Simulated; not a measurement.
# Ru2Ag6, HSE06: a self-consistent calculation at fixed positions

Program: an electronic-structure code (development build), plane waves with its own PAW datasets. The cell is a known structure type with other elements put in, then strained and with its atoms displaced. It was generated, and needn't be a real material.

## Input

Lengths are in Å, energies in eV and positions fractional. Keys for the starting density, mixing and convergence are left out.

```yaml
crystal:
  lattice:
    - [-0.000972, 4.194104, -0.000604]
    - [4.18886, -0.000972, 0.001357]
    - [2.091144, 2.097812, -8.639872]
  atoms:
    - { symbol: Ru, position: [0.104894, 0.10458, 0.764539] }
    - { symbol: Ru, position: [0.873865, 0.870542, 0.243401] }
    - { symbol: Ag, position: [0.509132, 0.010913, 0.994909] }
    - { symbol: Ag, position: [0.012164, 0.482429, 0.004294] }
    - { symbol: Ag, position: [0.729566, 0.25732, 0.499087] }
    - { symbol: Ag, position: [0.246702, 0.729519, 0.513176] }
    - { symbol: Ag, position: [0.656933, 0.613831, 0.740748] }
    - { symbol: Ag, position: [0.363344, 0.388816, 0.260324] }
kpoints:
  mp_grid: { grid: [3, 3, 1], shift: [0, 0, 0] }
magnetization:
  spin_polarized: false
scf:
  occupations: { method: fermi_dirac, width: 0.028 }
hamiltonian:
  pseudopotentials: { kind: paw }
  xc: hse06
basis:
  ecutwfc: 420
```

## Result

The hybrid ran on the mesh above. Its free energy and density were then corrected to a 5×5×2 mesh, by adding the change that a PBE run showed between the two meshes.

- Free energy: -57317.1361 eV per cell, -7164.6420 eV per atom (its zero depends on the PAW datasets)
- Valence electrons: 146
- k-points at the start of the run: 5
- Spin: not polarised

Electrons near each atom are the smooth valence density's integral over a sphere (radii in Å: Ru 1.40, Ag 1.40). The spheres may overlap, only waves up to 11 Å⁻¹ are summed, and the values aren't ionic charges.

| Atom | Electrons |
|---|---|
| Ru 1 | 14.74 |
| Ru 2 | 14.70 |
| Ag 3 | 18.04 |
| Ag 4 | 18.04 |
| Ag 5 | 18.02 |
| Ag 6 | 18.03 |
| Ag 7 | 18.06 |
| Ag 8 | 18.03 |

Long-wave Fourier components of the smooth valence density, as its integral over the cell times exp(-iG·r), in electrons:

| h k l | d, Å | Re | Im |
|---|---|---|---|
| 0 0 1 | 8.640 | -0.15 | 1.43 |
| 0 0 2 | 4.320 | 6.24 | -0.78 |
| 1 0 1 | 4.076 | -2.84 | 1.22 |
| 1 0 0 | 4.075 | -1.85 | 1.93 |
| 0 1 0 | 4.072 | -7.69 | -1.19 |
| 0 1 1 | 4.070 | 0.49 | -0.70 |
| 1 0 2 | 3.391 | 1.20 | -3.47 |
| 1 0 -1 | 3.390 | 10.1 | -2.03 |
| 0 1 -1 | 3.389 | 9.58 | -4.40 |
| 0 1 2 | 3.387 | 9.21 | -1.55 |
| 1 -1 0 | 2.965 | -6.23 | -0.19 |
| 1 1 1 | 2.963 | -6.20 | -0.47 |
| 0 0 3 | 2.880 | 1.10 | 3.22 |
| 1 -1 1 | 2.805 | 4.58 | 1.62 |

This state isn't known to be the ground state.
